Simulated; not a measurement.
# SeSn, a composed functional: a self-consistent calculation at fixed positions

Program: an electronic-structure code (development build), plane waves with its own PAW datasets. The cell is a known structure type with other elements put in, then strained and with its atoms displaced. It was generated, and needn't be a real material.

## Input

Lengths are in Å, energies in eV and positions fractional. Keys for the starting density, mixing and convergence are left out.

```yaml
crystal:
  lattice:
    - [-0.021117, 2.961941, 2.923827]
    - [2.983062, -0.033222, 2.935932]
    - [3.036061, 3.027044, -0.08622]
  atoms:
    - { symbol: Se, position: [0.496675, 0.490586, 0.514889] }
    - { symbol: Sn, position: [0.006982, 0.974135, 0.01172] }
kpoints:
  mp_grid: { grid: [3, 3, 3], shift: [0, 0, 0] }
magnetization:
  spin_polarized: false
scf:
  occupations: { method: fermi_dirac }
hamiltonian:
  pseudopotentials: { kind: paw }
  xc:
    exchange: pbe
    correlation: pbe
    exx: { coeff: 0.121, omega: 0.279 }
basis:
  ecutwfc: 420
```

## Result

The hybrid ran on the mesh above. Its free energy and density were then corrected to a 5×5×5 mesh, by adding the change that a PBE run showed between the two meshes.

- Free energy: -11496.7830 eV per cell, -5748.3915 eV per atom (its zero depends on the PAW datasets)
- Valence electrons: 30
- k-points at the start of the run: 14
- Spin: not polarised

Electrons near each atom are the smooth valence density's integral over a sphere (radii in Å: Se 1.40, Sn 1.40). The spheres may overlap, only waves up to 11 Å⁻¹ are summed, and the values aren't ionic charges.

| Atom | Electrons |
|---|---|
| Se 1 | 14.98 |
| Sn 2 | 12.01 |

Long-wave Fourier components of the smooth valence density, as its integral over the cell times exp(-iG·r), in electrons:

| h k l | d, Å | Re | Im |
|---|---|---|---|
| 0 0 1 | 3.544 | -2.82 | 0.45 |
| 0 1 0 | 3.462 | -2.91 | 0.76 |
| 1 0 0 | 3.443 | -2.81 | -0.64 |
| 1 1 1 | 3.410 | -2.81 | 0.56 |
| 0 1 1 | 3.019 | 19.1 | 0.33 |
| 1 0 1 | 3.010 | 19.0 | -1.74 |
| 1 1 0 | 2.971 | 18.8 | 1.81 |
| 0 1 -1 | 2.150 | 13.8 | 2.61 |
| 1 0 -1 | 2.144 | 14.0 | 1.12 |
| 1 1 2 | 2.142 | 14.0 | -1.05 |
| 1 -1 0 | 2.121 | 13.7 | -1.47 |
| 1 2 1 | 2.092 | 13.5 | 1.51 |
| 2 1 1 | 2.081 | 13.6 | 0.07 |
| 0 1 2 | 1.841 | -2.36 | 0.96 |

This state isn't known to be the ground state.
